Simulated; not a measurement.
# O6CoReSr2, a composed functional: a self-consistent calculation at fixed positions

Program: an electronic-structure code (development build), plane waves with its own PAW datasets. The cell is disordered. It was generated, and needn't be a real material.

## Input

Lengths are in Å, energies in eV and positions fractional. Keys for the starting density, mixing and convergence are left out.

```yaml
crystal:
  lattice:
    - [4.352413, -0.25056, -0.944794]
    - [-0.545232, 5.637495, 0.744887]
    - [0.884797, -0.869922, 4.887029]
  atoms:
    - { symbol: O, position: [0.889484, 0.891172, 0.933812] }
    - { symbol: O, position: [0.689213, 0.214867, 0.099181] }
    - { symbol: O, position: [0.390434, 0.147752, 0.319602] }
    - { symbol: O, position: [0.836289, 0.657441, 0.121387] }
    - { symbol: Co, position: [0.093104, 0.922946, 0.536637] }
    - { symbol: Re, position: [0.63422, 0.093812, 0.683614] }
    - { symbol: Sr, position: [0.34828, 0.7098, 0.96755] }
    - { symbol: Sr, position: [0.054722, 0.428037, 0.435245] }
    - { symbol: O, position: [0.263906, 0.245383, 0.861835] }
    - { symbol: O, position: [0.562523, 0.456365, 0.634336] }
kpoints:
  mp_grid: { grid: [4, 3, 4], shift: [0.5, 0.0, 0.0] }
magnetization:
  spin_polarized: false
scf:
  occupations: { method: fermi_dirac }
  lower_state_search: "off"
hamiltonian:
  pseudopotentials: { kind: paw }
  xc: { exchange: r2scan, correlation: pbe }
basis:
  ecutwfc: 500
```

## Result

- Free energy: -26517.8869 eV per cell, -2651.7887 eV per atom (its zero depends on the PAW datasets)
- Energy extrapolated to zero smearing: -26517.7627 eV per cell
- Valence electrons: 88
- k-points at the start of the run: 24
- Spin: not polarised

Electrons near each atom are the smooth valence density's integral over a sphere (radii in Å: O 0.95, Co 1.39, Re 1.40, Sr 1.40). The spheres may overlap, only waves up to 11 Å⁻¹ are summed, and the values aren't ionic charges.

| Atom | Electrons |
|---|---|
| O 1 | 5.57 |
| O 2 | 5.49 |
| O 3 | 5.56 |
| O 4 | 5.55 |
| Co 5 | 16.61 |
| Re 6 | 13.58 |
| Sr 7 | 8.27 |
| Sr 8 | 8.30 |
| O 9 | 5.49 |
| O 10 | 5.62 |

Long-wave Fourier components of the smooth valence density, as its integral over the cell times exp(-iG·r), in electrons:

| h k l | d, Å | Re | Im |
|---|---|---|---|
| 0 1 0 | 5.611 | 15.5 | -4.42 |
| 0 0 1 | 5.030 | -8.15 | 11.4 |
| 1 0 0 | 4.388 | 2.60 | -1.30 |
| 0 1 -1 | 3.874 | -8.80 | -3.54 |
| 1 -1 0 | 3.801 | 0.48 | -14.8 |
| 0 1 1 | 3.628 | -6.04 | 13.4 |
| 1 0 -1 | 3.367 | -7.50 | 13.2 |
| 1 0 1 | 3.250 | -8.33 | 2.88 |
| 1 1 0 | 3.192 | 7.14 | 12.2 |
| 1 -1 1 | 3.053 | -3.83 | 13.8 |
| 1 -1 -1 | 3.012 | 3.06 | 6.64 |
| 0 2 0 | 2.805 | 2.51 | 0.75 |
| 1 1 -1 | 2.776 | -1.38 | -6.39 |
| 1 1 1 | 2.621 | -12.1 | 11.3 |

This state isn't known to be the ground state.
